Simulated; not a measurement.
# F6CrHg, r2SCAN: a self-consistent calculation at fixed positions

Program: an electronic-structure code (development build), plane waves with its own PAW datasets. The cell is a slab in vacuum. It was generated, and needn't be a real material.

## Input

Lengths are in Å, energies in eV and positions fractional. Keys for the starting density, mixing and convergence are left out.

```yaml
crystal:
  lattice:
    - [5.14692, 0.0, 0.0]
    - [2.521336, -4.449729, 0.0]
    - [0.0, 0.0, 20.32757228]
  atoms:
    - { symbol: F, position: [0.1215, 0.427372, 0.41924638] }
    - { symbol: F, position: [0.43797, 0.805092, 0.41815126] }
    - { symbol: F, position: [0.795078, 0.117788, 0.42017895] }
    - { symbol: F, position: [0.117573, 0.81904, 0.51387669] }
    - { symbol: F, position: [0.815192, 0.4235, 0.52138837] }
    - { symbol: F, position: [0.431934, 0.128525, 0.51724249] }
    - { symbol: Cr, position: [0.121444, 0.106879, 0.46831985] }
    - { symbol: Hg, position: [0.797308, 0.796508, 0.58184874] }
kpoints:
  mp_grid: { grid: [4, 4, 1], shift: [0.5, 0.5, 0.0] }
magnetization:
  spin_polarized: true
scf:
  occupations: { method: fermi_dirac }
hamiltonian:
  pseudopotentials: { kind: paw }
  xc: r2scan
efield:
  axis: 3
  dipole_correction: true
basis:
  ecutwfc: 500
```

## Result

- Free energy: -22065.7296 eV per cell, -2758.2162 eV per atom (its zero depends on the PAW datasets)
- Energy extrapolated to zero smearing: -22065.6717 eV per cell
- Valence electrons: 76
- k-points at the start of the run: 8
- Spin: collinear
- Total spin moment of the cell: about 2.0 μB

Electrons near each atom are the smooth valence density's integral over a sphere (radii in Å: F 0.96, Cr 1.40, Hg 1.40). The spheres may overlap, only waves up to 11 Å⁻¹ are summed, and the values aren't ionic charges. The spin moments are the program's own, from other spheres that don't overlap.

| Atom | Electrons | Spin moment, μB |
|---|---|---|
| F 1 | 6.58 | -0.13 |
| F 2 | 6.58 | -0.09 |
| F 3 | 6.57 | -0.11 |
| F 4 | 6.76 | 0.02 |
| F 5 | 6.70 | 0.04 |
| F 6 | 6.69 | 0.03 |
| Cr 7 | 14.40 | 1.34 |
| Hg 8 | 18.38 | 0.07 |

Long-wave Fourier components of the smooth valence density, as its integral over the cell times exp(-iG·r), in electrons:

| h k l | d, Å | Re | Im |
|---|---|---|---|
| 0 0 1 | 20.328 | -69.7 | -1.05 |
| 0 0 2 | 10.164 | 52.9 | 2.03 |
| 0 0 3 | 6.776 | -30.7 | -2.70 |
| 0 0 4 | 5.082 | 9.16 | 2.64 |
| 1 0 0 | 4.478 | 14.4 | 5.78 |
| 0 1 0 | 4.450 | 15.6 | 5.37 |
| 1 1 0 | 4.433 | -11.5 | -4.68 |
| 1 0 1 | 4.373 | -22.8 | -3.36 |
| 1 0 -1 | 4.373 | -4.13 | -4.64 |
| 0 1 1 | 4.347 | -23.4 | -3.65 |
| 0 1 -1 | 4.347 | -5.82 | -3.59 |
| 1 1 1 | 4.331 | 3.12 | -1.18 |
| 1 1 -1 | 4.331 | 16.3 | 11.9 |
| 1 0 2 | 4.098 | 27.1 | -1.43 |

This state isn't known to be the ground state.
